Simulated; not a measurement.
# Ag2Ge2Ca, HSE06: a self-consistent calculation at fixed positions

Program: an electronic-structure code (development build), plane waves with its own PAW datasets. The cell matches entry 7209366 of the Crystallography Open Database, at 1.042 times its volume per atom.

## Input

Lengths are in Å, energies in eV and positions fractional. Keys for the starting density, mixing and convergence are left out.

```yaml
crystal:
  lattice:
    - [0.0, 4.389958, 0.0]
    - [4.389958, 0.0, 0.0]
    - [2.194979, 2.194979, -5.540675]
  atoms:
    - { symbol: Ag, position: [0.75, 0.25, 0.5] }
    - { symbol: Ag, position: [0.25, 0.75, 0.5] }
    - { symbol: Ge, position: [0.389, 0.389, 0.222] }
    - { symbol: Ge, position: [0.611, 0.611, 0.778] }
    - { symbol: Ca, position: [0.0, 0.0, 0.0] }
kpoints:
  mp_grid: { grid: [3, 3, 2], shift: [0, 0, 0] }
magnetization:
  spin_polarized: false
scf:
  occupations: { method: fermi_dirac }
hamiltonian:
  pseudopotentials: { kind: paw }
  xc: hse06
basis:
  ecutwfc: 420
```

## Result

The hybrid ran on the mesh above. Its free energy and density were then corrected to a 5×5×3 mesh, by adding the change that a PBE run showed between the two meshes.

- Free energy: -25598.4240 eV per cell, -5119.6848 eV per atom (its zero depends on the PAW datasets)
- Valence electrons: 76
- k-points at the start of the run: 8
- Spin: not polarised

Electrons near each atom are the smooth valence density's integral over a sphere (radii in Å: Ag 1.40, Ge 1.40, Ca 1.40). The spheres may overlap, only waves up to 11 Å⁻¹ are summed, and the values aren't ionic charges.

| Atom | Electrons |
|---|---|
| Ag 1 | 18.12 |
| Ag 2 | 18.12 |
| Ge 3 | 12.97 |
| Ge 4 | 12.97 |
| Ca 5 | 8.29 |

Long-wave Fourier components of the smooth valence density, as its integral over the cell times exp(-iG·r), in electrons:

| h k l | d, Å | Re | Im |
|---|---|---|---|
| 0 0 1 | 5.541 | -21.0 | 0.00 |
| 0 1 0 | 4.081 | -10.3 | 0.00 |
| 0 1 1 | 4.081 | -10.3 | 0.00 |
| 1 0 0 | 4.081 | -10.3 | 0.00 |
| 1 0 1 | 4.081 | -10.3 | 0.00 |
| 1 1 1 | 3.104 | -0.59 | 0.00 |
| 1 -1 0 | 3.104 | -0.60 | 0.00 |
| 0 1 2 | 2.826 | 14.5 | 0.00 |
| 0 1 -1 | 2.826 | 14.5 | 0.00 |
| 1 0 2 | 2.826 | 14.5 | 0.00 |
| 1 0 -1 | 2.826 | 14.5 | 0.00 |
| 0 0 2 | 2.770 | 11.6 | 0.00 |
| 1 1 0 | 2.708 | 31.6 | 0.00 |
| 1 1 2 | 2.708 | 31.5 | 0.00 |

This state isn't known to be the ground state.
